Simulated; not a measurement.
# Sn2Sc3S8Na, revPBE: a self-consistent calculation at fixed positions

Program: an electronic-structure code (development build), plane waves with its own PAW datasets. The cell is a known structure type with other elements put in, at an estimated volume. It was generated, and needn't be a real material.

## Input

Lengths are in Å, energies in eV and positions fractional. Keys for the starting density, mixing and convergence are left out.

```yaml
crystal:
  lattice:
    - [3.942957, 6.829402, 0.0]
    - [-3.942957, 6.829402, 0.0]
    - [0.0, 0.0, 6.316214]
  atoms:
    - { symbol: Sn, position: [0.66667, 0.66666, 0.39747] }
    - { symbol: Sn, position: [0.33333, 0.33334, 0.60253] }
    - { symbol: Sc, position: [0.5, 0.5, 0.0] }
    - { symbol: Sc, position: [0.0, 0.5, 0.0] }
    - { symbol: Sc, position: [0.5, 0.0, 0.0] }
    - { symbol: S, position: [0.66667, 0.66666, 0.76784] }
    - { symbol: S, position: [0.33333, 0.33334, 0.23216] }
    - { symbol: S, position: [0.3558, 0.8221, 0.23651] }
    - { symbol: S, position: [0.8221, 0.3558, 0.23651] }
    - { symbol: S, position: [0.8221, 0.8221, 0.23651] }
    - { symbol: S, position: [0.1779, 0.1779, 0.76349] }
    - { symbol: S, position: [0.1779, 0.6442, 0.76349] }
    - { symbol: S, position: [0.6442, 0.1779, 0.76349] }
    - { symbol: Na, position: [0.0, 0.0, 0.5] }
kpoints:
  mp_grid: { grid: [3, 3, 3], shift: [0.0, 0.0, 0.0] }
magnetization:
  spin_polarized: false
scf:
  occupations: { method: fermi_dirac, width: 0.0783 }
  lower_state_search: "off"
hamiltonian:
  pseudopotentials: { kind: paw }
  xc: revpbe
basis:
  ecutwfc: 420
```

## Result

- Free energy: -27218.2093 eV per cell, -1944.1578 eV per atom (its zero depends on the PAW datasets)
- Energy extrapolated to zero smearing: -27218.1552 eV per cell
- Valence electrons: 118
- k-points at the start of the run: 7
- Spin: not polarised

Electrons near each atom are the smooth valence density's integral over a sphere (radii in Å: Sn 1.40, Sc 1.40, S 1.32, Na 1.40). The spheres may overlap, only waves up to 11 Å⁻¹ are summed, and the values aren't ionic charges.

| Atom | Electrons |
|---|---|
| Sn 1 | 12.60 |
| Sn 2 | 12.60 |
| Sc 3 | 9.46 |
| Sc 4 | 9.46 |
| Sc 5 | 9.46 |
| S 6 | 5.46 |
| S 7 | 5.46 |
| S 8 | 5.42 |
| S 9 | 5.42 |
| S 10 | 5.42 |
| S 11 | 5.42 |
| S 12 | 5.42 |
| S 13 | 5.42 |
| Na 14 | 8.20 |

Long-wave Fourier components of the smooth valence density, as its integral over the cell times exp(-iG·r), in electrons:

| h k l | d, Å | Re | Im |
|---|---|---|---|
| 0 1 0 | 6.829 | -16.0 | 0.00 |
| 1 1 0 | 6.829 | -16.0 | 0.00 |
| 1 0 0 | 6.829 | -16.0 | 0.00 |
| 0 0 1 | 6.316 | 4.45 | 0.00 |
| 0 1 1 | 4.637 | 4.70 | 0.00 |
| 0 1 -1 | 4.637 | -20.2 | 0.00 |
| 1 0 1 | 4.637 | 4.70 | 0.00 |
| 1 0 -1 | 4.637 | -20.2 | 0.00 |
| 1 1 1 | 4.637 | -20.2 | 0.00 |
| 1 1 -1 | 4.637 | 4.70 | 0.00 |
| 1 2 0 | 3.943 | 19.6 | 0.00 |
| 1 -1 0 | 3.943 | 19.6 | 0.00 |
| 2 1 0 | 3.943 | 19.6 | 0.00 |
| 0 2 0 | 3.415 | 5.90 | 0.00 |

This state isn't known to be the ground state.
